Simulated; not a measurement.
# Pt4Ge4, PBE: a self-consistent calculation at fixed positions

Program: an electronic-structure code (development build), plane waves with its own PAW datasets. The cell is strained, with displaced atoms. It was generated, and needn't be a real material.

## Input

Lengths are in Å, energies in eV and positions fractional. Keys for the starting density, mixing and convergence are left out.

```yaml
crystal:
  lattice:
    - [6.315724, 0.10543, 0.020898]
    - [0.099265, 5.762327, -0.02863]
    - [0.012704, -0.018486, 3.797648]
  atoms:
    - { symbol: Pt, position: [0.194084, 0.002451, 0.247206] }
    - { symbol: Pt, position: [0.82201, 0.982032, 0.749272] }
    - { symbol: Pt, position: [0.698447, 0.485365, 0.746185] }
    - { symbol: Pt, position: [0.309281, 0.499106, 0.25393] }
    - { symbol: Ge, position: [0.589986, 0.206592, 0.269667] }
    - { symbol: Ge, position: [0.42687, 0.810416, 0.758942] }
    - { symbol: Ge, position: [0.084985, 0.303158, 0.747879] }
    - { symbol: Ge, position: [0.916661, 0.709002, 0.256325] }
kpoints:
  mp_grid: { grid: [3, 3, 5], shift: [0.0, 0.5, 0.0] }
magnetization:
  spin_polarized: false
scf:
  occupations: { method: fermi_dirac }
  lower_state_search: "off"
hamiltonian:
  pseudopotentials: { kind: paw }
  xc: pbe
basis:
  ecutwfc: 420
```

## Result

- Free energy: -67275.4008 eV per cell, -8409.4251 eV per atom (its zero depends on the PAW datasets)
- Energy extrapolated to zero smearing: -67275.3516 eV per cell
- Valence electrons: 128
- k-points at the start of the run: 23
- Spin: not polarised

Electrons near each atom are the smooth valence density's integral over a sphere (radii in Å: Pt 1.40, Ge 1.40). The spheres may overlap, only waves up to 11 Å⁻¹ are summed, and the values aren't ionic charges.

| Atom | Electrons |
|---|---|
| Pt 1 | 17.09 |
| Pt 2 | 17.10 |
| Pt 3 | 17.10 |
| Pt 4 | 17.06 |
| Ge 5 | 13.10 |
| Ge 6 | 13.00 |
| Ge 7 | 13.04 |
| Ge 8 | 13.12 |

Long-wave Fourier components of the smooth valence density, as its integral over the cell times exp(-iG·r), in electrons:

| h k l | d, Å | Re | Im |
|---|---|---|---|
| 1 0 0 | 6.313 | 1.41 | 0.68 |
| 0 1 0 | 5.760 | 0.66 | -0.15 |
| 1 1 0 | 4.329 | 7.37 | 0.54 |
| 1 -1 0 | 4.185 | 8.94 | -1.68 |
| 0 0 1 | 3.797 | -1.77 | 0.07 |
| 1 0 1 | 3.264 | -23.1 | -0.30 |
| 1 0 -1 | 3.244 | 23.5 | -2.29 |
| 0 1 -1 | 3.185 | 0.94 | 1.19 |
| 2 0 0 | 3.156 | -13.1 | 1.26 |
| 0 1 1 | 3.156 | 0.52 | 1.71 |
| 0 2 0 | 2.880 | 10.9 | 6.90 |
| 1 1 -1 | 2.859 | -30.5 | -0.06 |
| 1 1 1 | 2.851 | 30.3 | -4.02 |
| 1 -1 1 | 2.829 | -28.9 | 0.88 |

This state isn't known to be the ground state.
